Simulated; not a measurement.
# Ga2CdS4, a composed functional: a self-consistent calculation at fixed positions

Program: an electronic-structure code (development build), plane waves with its own PAW datasets. The cell is a slab in vacuum. It was generated, and needn't be a real material.

## Input

Lengths are in Å, energies in eV and positions fractional. Keys for the starting density, mixing and convergence are left out.

```yaml
crystal:
  lattice:
    - [5.546162, 0.0, 0.0]
    - [-2.773791, -5.732051, 0.0]
    - [0.0, 0.0, 20.44052698]
  atoms:
    - { symbol: Ga, position: [0.67249, 0.35772, 0.56126691] }
    - { symbol: Ga, position: [0.363801, 0.73478, 0.50089385] }
    - { symbol: Cd, position: [0.0662, 0.120348, 0.44677231] }
    - { symbol: S, position: [0.491921, 0.452376, 0.47254919] }
    - { symbol: S, position: [0.158179, 0.785452, 0.41584055] }
    - { symbol: S, position: [0.078102, 0.678353, 0.58415945] }
    - { symbol: S, position: [0.764407, 0.032544, 0.54075238] }
kpoints:
  mp_grid: { grid: [4, 3, 1], shift: [0.5, 0.0, 0.0] }
magnetization:
  spin_polarized: false
scf:
  occupations: { method: gaussian, width: 0.0411 }
  lower_state_search: "off"
hamiltonian:
  pseudopotentials: { kind: paw }
  xc: { exchange: b88, correlation: lda }
efield:
  axis: 3
  dipole_correction: true
basis:
  ecutwfc: 420
```

## Result

- Free energy: -19674.4204 eV per cell, -2810.6315 eV per atom (its zero depends on the PAW datasets)
- Energy extrapolated to zero smearing: -19674.4204 eV per cell
- Valence electrons: 70
- k-points at the start of the run: 6
- Spin: not polarised

Electrons near each atom are the smooth valence density's integral over a sphere (radii in Å: Ga 1.40, Cd 1.40, S 1.32). The spheres may overlap, only waves up to 11 Å⁻¹ are summed, and the values aren't ionic charges.

| Atom | Electrons |
|---|---|
| Ga 1 | 11.97 |
| Ga 2 | 12.44 |
| Cd 3 | 18.77 |
| S 4 | 5.42 |
| S 5 | 5.36 |
| S 6 | 5.33 |
| S 7 | 5.36 |

Long-wave Fourier components of the smooth valence density, as the integral over the cell of the density times exp(-iG·r), in electrons:

| h k l | d, Å | Re | Im |
|---|---|---|---|
| 0 0 1 | 20.441 | -65.1 | -1.12 |
| 0 0 2 | 10.220 | 52.0 | 2.26 |
| 0 0 3 | 6.814 | -34.3 | -3.36 |
| 0 1 0 | 5.732 | 3.63 | -2.51 |
| 0 1 1 | 5.519 | -3.96 | -3.92 |
| 0 1 -1 | 5.519 | -2.99 | 8.92 |
| 0 0 4 | 5.110 | 16.6 | 4.32 |
| 0 1 2 | 4.999 | 4.03 | 9.25 |
| 0 1 -2 | 4.999 | 1.94 | -13.6 |
| 1 -1 0 | 4.993 | 0.82 | 0.89 |
| 1 0 0 | 4.992 | 5.66 | -7.26 |
| 1 -1 1 | 4.850 | 2.56 | -9.90 |
| 1 -1 -1 | 4.850 | -4.97 | 5.90 |
| 1 0 1 | 4.850 | -12.0 | 1.62 |

This state isn't known to be the ground state.
